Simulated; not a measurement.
# Pb2Ti2O6, PBE +U: a self-consistent calculation at fixed positions

Program: an electronic-structure code (development build), plane waves with its own PAW datasets. The cell matches entry 2107529 of the Crystallography Open Database, at 1.039 times its volume per atom.

## Input

Lengths are in Å, energies in eV and positions fractional. Keys for the starting density, mixing and convergence are left out.

```yaml
crystal:
  lattice:
    - [4.01494158, 0.0, 0.0]
    - [0.0, 4.01494158, 0.0]
    - [0.0, 0.0, 8.02988316]
  atoms:
    - { symbol: Pb, position: [0.0, 0.0, 0.0] }
    - { symbol: Pb, position: [0.0, 0.0, 0.5] }
    - { symbol: Ti, position: [0.5, 0.5, 0.25] }
    - { symbol: Ti, position: [0.5, 0.5, 0.75] }
    - { symbol: O, position: [0.0, 0.5, 0.25] }
    - { symbol: O, position: [0.0, 0.5, 0.75] }
    - { symbol: O, position: [0.5, 0.0, 0.25] }
    - { symbol: O, position: [0.5, 0.0, 0.75] }
    - { symbol: O, position: [0.5, 0.5, 0.0] }
    - { symbol: O, position: [0.5, 0.5, 0.5] }
kpoints:
  mp_grid: { grid: [5, 5, 3], shift: [0.0, 0.0, 0.5] }
magnetization:
  spin_polarized: true
scf:
  occupations: { method: fermi_dirac }
hamiltonian:
  pseudopotentials: { kind: paw }
  xc: pbe
  hubbard:
    projectors: all-electron-ortho-atomic
    sites: [{ species: Ti, l: d, u_eff: 1.76 }]
basis:
  ecutwfc: 420
```

## Result

- Free energy: -32221.5778 eV per cell, -3222.1578 eV per atom (its zero depends on the PAW datasets)
- Energy extrapolated to zero smearing: -32221.5778 eV per cell
- Valence electrons: 88
- k-points at the start of the run: 12
- Spin: collinear, with every site's spin moment under 0.01 μB

Electrons near each atom are the smooth valence density's integral over a sphere (radii in Å: Pb 1.40, Ti 1.40, O 0.95). The spheres may overlap, only waves up to 11 Å⁻¹ are summed, and the values aren't ionic charges.

| Atom | Electrons |
|---|---|
| Pb 1 | 11.75 |
| Pb 2 | 11.75 |
| Ti 3 | 11.54 |
| Ti 4 | 11.54 |
| O 5 | 5.67 |
| O 6 | 5.67 |
| O 7 | 5.67 |
| O 8 | 5.67 |
| O 9 | 5.67 |
| O 10 | 5.67 |

Long-wave Fourier components of the smooth valence density, as its integral over the cell times exp(-iG·r), in electrons:

| h k l | d, Å | Re | Im |
|---|---|---|---|
| 0 0 2 | 4.015 | -8.66 | 0.00 |
| 0 1 0 | 4.015 | -8.66 | 0.00 |
| 1 0 0 | 4.015 | -8.66 | 0.00 |
| 0 1 2 | 2.839 | 18.9 | 0.00 |
| 0 1 -2 | 2.839 | 18.9 | 0.00 |
| 1 0 2 | 2.839 | 18.9 | 0.00 |
| 1 0 -2 | 2.839 | 18.9 | 0.00 |
| 1 1 0 | 2.839 | 18.9 | 0.00 |
| 1 -1 0 | 2.839 | 18.9 | 0.00 |
| 1 1 2 | 2.318 | 21.4 | 0.00 |
| 1 1 -2 | 2.318 | 21.4 | 0.00 |
| 1 -1 2 | 2.318 | 21.4 | 0.00 |
| 1 -1 -2 | 2.318 | 21.4 | 0.00 |
| 0 0 4 | 2.007 | 36.4 | 0.00 |

This state isn't known to be the ground state.
